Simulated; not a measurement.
# Bi2, PBE: a self-consistent calculation at fixed positions

Program: an electronic-structure code (development build), plane waves with its own PAW datasets. The cell matches entry 2310889 of the Crystallography Open Database, at 1.034 times its volume per atom.

## Input

Lengths are in Å, energies in eV and positions fractional. Keys for the starting density, mixing and convergence are left out.

```yaml
crystal:
  lattice:
    - [2.298183, 3.980568, 0.0]
    - [-2.298183, 3.980568, 0.0]
    - [0.0, -2.653708, 3.997806]
  atoms:
    - { symbol: Bi, position: [0.23389, 0.23389, 0.70167] }
    - { symbol: Bi, position: [0.76611, 0.76611, 0.29833] }
kpoints:
  mp_grid: { grid: [5, 5, 5], shift: [0.0, 0.0, 0.0] }
magnetization:
  spin_polarized: false
scf:
  occupations: { method: fermi_dirac }
  lower_state_search: "off"
hamiltonian:
  pseudopotentials: { kind: paw }
  xc: pbe
basis:
  ecutwfc: 420
```

## Result

- Free energy: -24793.1467 eV per cell, -12396.5733 eV per atom (its zero depends on the PAW datasets)
- Energy extrapolated to zero smearing: -24793.1404 eV per cell
- Valence electrons: 30
- k-points at the start of the run: 19
- Spin: not polarised

Electrons near each atom are the smooth valence density's integral over a sphere (radii in Å: Bi 1.40). The spheres may overlap, only waves up to 11 Å⁻¹ are summed, and the values aren't ionic charges.

| Atom | Electrons |
|---|---|
| Bi 1 | 12.78 |
| Bi 2 | 12.78 |

Long-wave Fourier components of the smooth valence density, as its integral over the cell times exp(-iG·r), in electrons:

| h k l | d, Å | Re | Im |
|---|---|---|---|
| 0 0 1 | 3.998 | -6.09 | 0.00 |
| 0 1 0 | 3.778 | 1.98 | 0.00 |
| 1 0 0 | 3.778 | 1.98 | 0.00 |
| 1 1 -1 | 3.778 | 1.98 | 0.00 |
| 1 1 0 | 3.316 | -17.0 | 0.00 |
| 0 1 -1 | 3.316 | -17.0 | 0.00 |
| 1 0 -1 | 3.316 | -17.0 | 0.00 |
| 0 1 1 | 2.395 | 10.9 | 0.00 |
| 1 0 1 | 2.395 | 10.9 | 0.00 |
| 1 1 -2 | 2.395 | 10.9 | 0.00 |
| 1 2 -1 | 2.298 | 11.1 | 0.00 |
| 1 -1 0 | 2.298 | 11.1 | 0.00 |
| 2 1 -1 | 2.298 | 11.1 | 0.00 |
| 0 1 -2 | 2.054 | 4.44 | 0.00 |

This state isn't known to be the ground state.
